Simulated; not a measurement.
# Mo2Co6, r2SCAN: a self-consistent calculation at fixed positions

Program: an electronic-structure code (development build), plane waves with its own PAW datasets. The cell is strained, with displaced atoms. It was generated, and needn't be a real material.

## Input

Lengths are in Å, energies in eV and positions fractional. Keys for the starting density, mixing and convergence are left out.

```yaml
crystal:
  lattice:
    - [5.029765, -0.013568, -0.001066]
    - [-2.526632, 4.378073, -0.005772]
    - [-0.000856, -0.005843, 3.870608]
  atoms:
    - { symbol: Mo, position: [0.329107, 0.667878, 0.254313] }
    - { symbol: Mo, position: [0.658205, 0.331505, 0.751956] }
    - { symbol: Co, position: [0.833135, 0.681421, 0.271867] }
    - { symbol: Co, position: [0.165076, 0.833128, 0.76833] }
    - { symbol: Co, position: [0.320831, 0.159875, 0.243529] }
    - { symbol: Co, position: [0.15329, 0.323336, 0.747422] }
    - { symbol: Co, position: [0.838929, 0.171426, 0.24659] }
    - { symbol: Co, position: [0.679924, 0.828026, 0.750505] }
kpoints:
  mp_grid: { grid: [4, 4, 5], shift: [0.0, 0.5, 0.0] }
magnetization:
  spin_polarized: false
scf:
  occupations: { method: fermi_dirac }
  lower_state_search: "off"
hamiltonian:
  pseudopotentials: { kind: paw }
  xc: r2scan
basis:
  ecutwfc: 500
```

## Result

- Free energy: -40722.8070 eV per cell, -5090.3509 eV per atom (its zero depends on the PAW datasets)
- Energy extrapolated to zero smearing: -40722.6994 eV per cell
- Valence electrons: 130
- k-points at the start of the run: 40
- Spin: not polarised

Electrons near each atom are the smooth valence density's integral over a sphere (radii in Å: Mo 1.40, Co 1.39). The spheres may overlap, only waves up to 11 Å⁻¹ are summed, and the values aren't ionic charges.

| Atom | Electrons |
|---|---|
| Mo 1 | 13.25 |
| Mo 2 | 13.24 |
| Co 3 | 17.56 |
| Co 4 | 17.57 |
| Co 5 | 17.55 |
| Co 6 | 17.54 |
| Co 7 | 17.53 |
| Co 8 | 17.54 |

Long-wave Fourier components of the smooth valence density, as its integral over the cell times exp(-iG·r), in electrons:

| h k l | d, Å | Re | Im |
|---|---|---|---|
| 0 1 0 | 4.371 | 6.15 | 0.53 |
| 1 -1 0 | 4.370 | 7.27 | -0.19 |
| 1 0 0 | 4.350 | 7.72 | 0.08 |
| 0 0 1 | 3.871 | 0.24 | 0.05 |
| 0 1 -1 | 2.902 | 9.85 | -0.11 |
| 1 -1 1 | 2.899 | -8.58 | -0.19 |
| 1 -1 -1 | 2.896 | 5.45 | -0.71 |
| 1 0 -1 | 2.894 | -7.14 | -2.67 |
| 0 1 1 | 2.894 | -5.87 | -1.91 |
| 1 0 1 | 2.889 | 6.58 | -2.30 |
| 1 -2 0 | 2.527 | -10.3 | -3.37 |
| 1 1 0 | 2.516 | -10.1 | -1.54 |
| 2 -1 0 | 2.515 | -10.2 | 4.49 |
| 0 2 0 | 2.186 | -39.0 | -0.10 |

This state isn't known to be the ground state.
